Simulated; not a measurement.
# Zr2Cd2TlSb, a composed functional: a self-consistent calculation at fixed positions

Program: an electronic-structure code (development build), plane waves with its own PAW datasets. The cell is a stack of two films. It was generated, and needn't be a real material.

## Input

Lengths are in Å, energies in eV and positions fractional. Keys for the starting density, mixing and convergence are left out.

```yaml
crystal:
  lattice:
    - [3.527916, 0.055091, 0.008675]
    - [0.06587, 4.548897, -0.052628]
    - [0.02166, -0.1099, 9.166411]
  atoms:
    - { symbol: Zr, position: [0.966176, 0.107857, 0.149706] }
    - { symbol: Zr, position: [0.887355, 0.513528, 0.440182] }
    - { symbol: Cd, position: [0.394689, 0.572492, 0.124473] }
    - { symbol: Cd, position: [0.402394, 0.052135, 0.4353] }
    - { symbol: Tl, position: [0.057433, 0.692791, 0.9066] }
    - { symbol: Sb, position: [0.556204, 0.163079, 0.672067] }
kpoints:
  mp_grid: { grid: [5, 4, 2], shift: [0.5, 0.0, 0.5] }
magnetization:
  spin_polarized: false
scf:
  occupations: { method: fermi_dirac, width: 0.0772 }
  lower_state_search: "off"
hamiltonian:
  pseudopotentials: { kind: paw }
  xc: { exchange: { slater: 0.67, rpw86: 0.33 }, correlation: pbe }
basis:
  ecutwfc: 420
```

## Result

- Free energy: -42041.9958 eV per cell, -7006.9993 eV per atom (its zero depends on the PAW datasets)
- Energy extrapolated to zero smearing: -42041.9415 eV per cell
- Valence electrons: 92
- k-points at the start of the run: 20
- Spin: not polarised

Electrons near each atom are the smooth valence density's integral over a sphere (radii in Å: Zr 1.40, Cd 1.40, Tl 1.40, Sb 1.40). The spheres may overlap, only waves up to 11 Å⁻¹ are summed, and the values aren't ionic charges.

| Atom | Electrons |
|---|---|
| Zr 1 | 10.02 |
| Zr 2 | 9.98 |
| Cd 3 | 19.17 |
| Cd 4 | 19.29 |
| Tl 5 | 11.42 |
| Sb 6 | 13.23 |

Long-wave Fourier components of the smooth valence density, as its integral over the cell times exp(-iG·r), in electrons:

| h k l | d, Å | Re | Im |
|---|---|---|---|
| 0 0 1 | 9.164 | -4.29 | -14.8 |
| 0 0 2 | 4.582 | 12.3 | -7.55 |
| 0 1 0 | 4.546 | 1.62 | -3.63 |
| 0 1 -1 | 4.112 | -21.0 | 12.3 |
| 0 1 1 | 4.035 | -15.5 | 22.7 |
| 1 0 0 | 3.527 | -13.7 | -11.1 |
| 1 0 1 | 3.297 | 3.73 | -4.07 |
| 1 0 -1 | 3.285 | 20.1 | -7.19 |
| 0 1 -2 | 3.266 | 6.98 | -1.06 |
| 0 1 2 | 3.190 | -8.30 | 12.5 |
| 0 0 3 | 3.055 | -14.9 | -23.8 |
| 1 1 0 | 2.828 | -0.88 | 8.09 |
| 1 0 2 | 2.802 | 1.28 | 6.90 |
| 1 0 -2 | 2.788 | 0.04 | -17.6 |

This state isn't known to be the ground state.
